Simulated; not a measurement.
# S8Tl4In4Na2Au2Si2, r2SCAN: a self-consistent calculation at fixed positions

Program: an electronic-structure code (development build), plane waves with its own PAW datasets. The cell is a stack of two films. It was generated, and needn't be a real material.

## Input

Lengths are in Å, energies in eV and positions fractional. Keys for the starting density, mixing and convergence are left out.

```yaml
crystal:
  lattice:
    - [4.061835, 0.038547, -0.045908]
    - [-2.0643, -3.521114, 0.029714]
    - [-0.395579, -0.06726, 34.891809]
  atoms:
    - { symbol: S, position: [0.965181, 0.57512, 0.162792] }
    - { symbol: S, position: [0.953691, 0.583523, 0.545016] }
    - { symbol: S, position: [0.655377, 0.899347, 0.355656] }
    - { symbol: S, position: [0.623574, 0.909547, 0.735432] }
    - { symbol: S, position: [0.986086, 0.571858, 0.278673] }
    - { symbol: S, position: [0.954648, 0.550078, 0.665611] }
    - { symbol: S, position: [0.63006, 0.890934, 0.086737] }
    - { symbol: S, position: [0.660058, 0.915437, 0.4753] }
    - { symbol: Tl, position: [0.996837, 0.587595, 0.032588] }
    - { symbol: Tl, position: [0.993266, 0.596646, 0.40969] }
    - { symbol: Tl, position: [0.606353, 0.869546, 0.220709] }
    - { symbol: Tl, position: [0.653221, 0.891254, 0.601688] }
    - { symbol: In, position: [0.282239, 0.226588, 0.318521] }
    - { symbol: In, position: [0.310016, 0.228108, 0.698814] }
    - { symbol: In, position: [0.309809, 0.212343, 0.126243] }
    - { symbol: In, position: [0.288567, 0.21553, 0.509017] }
    - { symbol: Na, position: [0.272638, 0.208387, 0.96885] }
    - { symbol: Au, position: [0.577013, 0.834559, 0.905945] }
    - { symbol: Au, position: [0.605081, 0.8646, 0.811322] }
    - { symbol: Na, position: [0.213081, 0.194342, 0.864052] }
    - { symbol: Si, position: [0.926862, 0.546176, 0.928529] }
    - { symbol: Si, position: [0.951766, 0.550863, 0.799129] }
kpoints:
  mp_grid: { grid: [5, 5, 1], shift: [0.0, 0.5, 0.5] }
magnetization:
  spin_polarized: false
scf:
  occupations: { method: fermi_dirac, width: 0.0115 }
  lower_state_search: "off"
hamiltonian:
  pseudopotentials: { kind: paw }
  xc: r2scan
basis:
  ecutwfc: 500
```

## Result

- Free energy: -106118.1894 eV per cell, -4823.5541 eV per atom (its zero depends on the PAW datasets)
- Energy extrapolated to zero smearing: -106118.1888 eV per cell
- Valence electrons: 216
- k-points at the start of the run: 13
- Spin: not polarised

Electrons near each atom are the smooth valence density's integral over a sphere (radii in Å: S 1.32, Tl 1.40, In 1.40, Na 1.40, Au 1.40, Si 1.40). The spheres may overlap, only waves up to 11 Å⁻¹ are summed, and the values aren't ionic charges.

| Atom | Electrons |
|---|---|
| S 1 | 5.34 |
| S 2 | 5.37 |
| S 3 | 5.35 |
| S 4 | 5.32 |
| S 5 | 5.30 |
| S 6 | 5.35 |
| S 7 | 5.30 |
| S 8 | 5.36 |
| Tl 9 | 11.23 |
| Tl 10 | 11.20 |
| Tl 11 | 11.20 |
| Tl 12 | 11.19 |
| In 13 | 11.31 |
| In 14 | 11.38 |
| In 15 | 11.34 |
| In 16 | 11.40 |
| Na 17 | 8.42 |
| Au 18 | 18.07 |
| Au 19 | 18.16 |
| Na 20 | 8.53 |
| Si 21 | 3.45 |
| Si 22 | 3.41 |

Long-wave Fourier components of the smooth valence density, as its integral over the cell times exp(-iG·r), in electrons:

| h k l | d, Å | Re | Im |
|---|---|---|---|
| 0 0 1 | 34.885 | 11.0 | 12.6 |
| 0 0 2 | 17.442 | -2.24 | 15.2 |
| 0 0 3 | 11.628 | -11.9 | 7.10 |
| 0 0 4 | 8.721 | -11.4 | -3.61 |
| 0 0 5 | 6.977 | -16.5 | 2.17 |
| 0 0 6 | 5.814 | 8.47 | -4.29 |
| 0 0 7 | 4.984 | -3.44 | 6.14 |
| 0 0 8 | 4.361 | -8.67 | -4.74 |
| 0 0 9 | 3.876 | -2.03 | -21.4 |
| 1 -1 0 | 3.542 | 14.7 | 17.3 |
| 1 -1 -1 | 3.531 | 20.3 | 2.59 |
| 1 -1 1 | 3.516 | -17.7 | 15.1 |
| 0 1 0 | 3.501 | 20.1 | 8.66 |
| 0 0 10 | 3.489 | 38.0 | -31.7 |

This state isn't known to be the ground state.
